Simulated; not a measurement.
# PtCu3Ga4Be8, PBE +U: a self-consistent calculation at fixed positions

Program: an electronic-structure code (development build), plane waves with its own PAW datasets. The cell is a crystal's, with a point defect. It was generated, and needn't be a real material.

## Input

Lengths are in Å, energies in eV and positions fractional. Keys for the starting density, mixing and convergence are left out.

```yaml
crystal:
  lattice:
    - [-2.339067, 2.336557, 4.571915]
    - [4.678198, 0.004467, -0.002248]
    - [2.348001, 7.04331, -4.584527]
  atoms:
    - { symbol: Pt, position: [0.00229, 0.012668, 0.999217] }
    - { symbol: Cu, position: [0.497567, 0.004246, 0.49757], spin: 1.0 }
    - { symbol: Cu, position: [0.132908, 0.253644, 0.617543], spin: 1.0 }
    - { symbol: Cu, position: [0.621568, 0.24298, 0.126245], spin: 1.0 }
    - { symbol: Ga, position: [0.249865, 0.49778, 0.248305] }
    - { symbol: Ga, position: [0.74268, 0.497055, 0.74908] }
    - { symbol: Ga, position: [0.366991, 0.743116, 0.87329] }
    - { symbol: Ga, position: [0.867685, 0.74574, 0.378679] }
    - { symbol: Be, position: [0.304683, 0.374965, 0.062922] }
    - { symbol: Be, position: [0.812558, 0.370638, 0.566307] }
    - { symbol: Be, position: [0.189851, 0.138568, 0.435475] }
    - { symbol: Be, position: [0.683842, 0.127287, 0.930871] }
    - { symbol: Be, position: [0.060905, 0.878764, 0.810135] }
    - { symbol: Be, position: [0.558887, 0.873043, 0.309695] }
    - { symbol: Be, position: [0.439013, 0.623384, 0.688314] }
    - { symbol: Be, position: [0.93896, 0.624804, 0.190594] }
kpoints:
  mp_grid: { grid: [4, 4, 2], shift: [0.5, 0.0, 0.0] }
magnetization:
  spin_polarized: true
scf:
  occupations: { method: cold, width: 0.2313 }
hamiltonian:
  pseudopotentials: { kind: paw }
  xc: pbe
  hubbard:
    sites: [{ species: Cu, l: d, u_eff: 3.19 }]
    projectors: all-electron-ortho-atomic
basis:
  ecutwfc: 420
```

## Result

- Free energy: -48252.1970 eV per cell, -3015.7623 eV per atom (its zero depends on the PAW datasets)
- Energy extrapolated to zero smearing: -48252.1878 eV per cell
- Valence electrons: 143
- k-points at the start of the run: 16
- Spin: collinear, with every site's spin moment under 0.01 μB

Electrons near each atom are the smooth valence density's integral over a sphere (radii in Å: Pt 1.40, Cu 1.40, Ga 1.40, Be 1.31). The spheres may overlap, only waves up to 11 Å⁻¹ are summed, and the values aren't ionic charges.

| Atom | Electrons |
|---|---|
| Pt 1 | 17.34 |
| Cu 2 | 18.79 |
| Cu 3 | 18.84 |
| Cu 4 | 18.76 |
| Ga 5 | 12.54 |
| Ga 6 | 12.52 |
| Ga 7 | 12.46 |
| Ga 8 | 12.45 |
| Be 9 | 3.21 |
| Be 10 | 2.64 |
| Be 11 | 2.78 |
| Be 12 | 3.00 |
| Be 13 | 2.89 |
| Be 14 | 2.71 |
| Be 15 | 2.69 |
| Be 16 | 2.83 |

Long-wave Fourier components of the smooth valence density, as its integral over the cell times exp(-iG·r), in electrons:

| h k l | d, Å | Re | Im |
|---|---|---|---|
| 0 0 1 | 8.356 | -2.43 | -0.56 |
| 1 0 0 | 5.107 | -3.53 | -1.44 |
| 1 0 -1 | 4.574 | -2.17 | -0.01 |
| 0 0 2 | 4.178 | 10.3 | -11.2 |
| 1 0 1 | 4.169 | 9.54 | 11.3 |
| 1 -1 -1 | 4.167 | 6.99 | -10.3 |
| 0 1 0 | 4.163 | 8.45 | -13.6 |
| 0 1 1 | 4.082 | -2.87 | -1.24 |
| 1 -1 0 | 4.078 | -2.14 | 0.35 |
| 1 -1 -2 | 3.457 | -1.80 | 1.22 |
| 0 1 -1 | 3.450 | -1.87 | 0.76 |
| 1 0 -2 | 3.412 | -0.42 | -1.71 |
| 0 1 2 | 3.315 | -3.28 | -2.13 |
| 1 -1 1 | 3.309 | -3.33 | 2.00 |

This state isn't known to be the ground state.
